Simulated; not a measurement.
# Ge2SiY4, PBE with spin-orbit coupling: a self-consistent calculation at fixed positions

Program: an electronic-structure code (development build), plane waves with its own PAW datasets. The cell is a known structure type with other elements put in, at an estimated volume, with no exact symmetry. It was generated, and needn't be a real material.

## Input

Lengths are in Å, energies in eV and positions fractional. Keys for the starting density, mixing and convergence are left out.

```yaml
crystal:
  lattice:
    - [5.52317114, -0.00576123, -0.01406954]
    - [-2.76657507, 4.78869625, -0.00644733]
    - [-2.7825106, 1.57683967, 7.64599368]
  atoms:
    - { symbol: Ge, position: [0.419973, 0.593841, 0.242954] }
    - { symbol: Ge, position: [0.266642, 0.732874, 0.796118] }
    - { symbol: Si, position: [0.142291, 0.874978, 0.379011] }
    - { symbol: "Y", position: [0.84827, 0.178367, 0.518881] }
    - { symbol: "Y", position: [0.709231, 0.281494, 0.10311] }
    - { symbol: "Y", position: [0.004246, 0.989097, 0.99682] }
    - { symbol: "Y", position: [0.517555, 0.455867, 0.6213] }
kpoints:
  mp_grid: { grid: [4, 4, 3], shift: [0.0, 0.5, 0.0] }
magnetization:
  noncollinear: true
  spin_orbit: true
scf:
  occupations: { method: cold, width: 0.0108 }
hamiltonian:
  pseudopotentials: { kind: paw_fr }
  xc: pbe
basis:
  ecutwfc: 420
```

## Result

- Free energy: -24622.2947 eV per cell, -3517.4707 eV per atom (its zero depends on the PAW datasets)
- Energy extrapolated to zero smearing: -24622.2946 eV per cell
- Valence electrons: 76
- k-points at the start of the run: 24
- Spin: spinor wavefunctions, with every site's spin moment under 0.01 μB

Electrons near each atom are the smooth valence density's integral over a sphere (radii in Å: Ge 1.40, Si 1.40, Y 1.40). The spheres may overlap, only waves up to 11 Å⁻¹ are summed, and the values aren't ionic charges.

| Atom | Electrons |
|---|---|
| Ge 1 | 12.67 |
| Ge 2 | 12.53 |
| Si 3 | 2.89 |
| Y 4 | 8.88 |
| Y 5 | 8.85 |
| Y 6 | 8.84 |
| Y 7 | 8.82 |

Long-wave Fourier components of the smooth valence density, as its integral over the cell times exp(-iG·r), in electrons:

| h k l | d, Å | Re | Im |
|---|---|---|---|
| 0 0 1 | 7.643 | 2.65 | -0.73 |
| 0 1 0 | 4.690 | -7.26 | 3.92 |
| 1 -1 -1 | 4.689 | -7.80 | 2.39 |
| 1 0 0 | 4.672 | -7.51 | -4.99 |
| 1 0 -1 | 4.423 | -2.15 | -8.01 |
| 1 -1 0 | 4.416 | -2.20 | 10.2 |
| 0 1 1 | 4.408 | 0.58 | 9.02 |
| 0 0 2 | 3.822 | -4.92 | -7.30 |
| 0 1 -1 | 3.684 | 10.7 | 0.94 |
| 1 -1 -2 | 3.678 | 8.31 | -1.73 |
| 1 0 1 | 3.658 | 11.2 | 1.55 |
| 1 0 -2 | 3.321 | 4.88 | 11.7 |
| 1 -1 1 | 3.309 | 3.41 | -11.5 |
| 0 1 2 | 3.302 | 2.75 | -13.0 |

A later search on this cell and these settings reached a state 3.3 meV per atom lower, so the state above isn't the ground state.
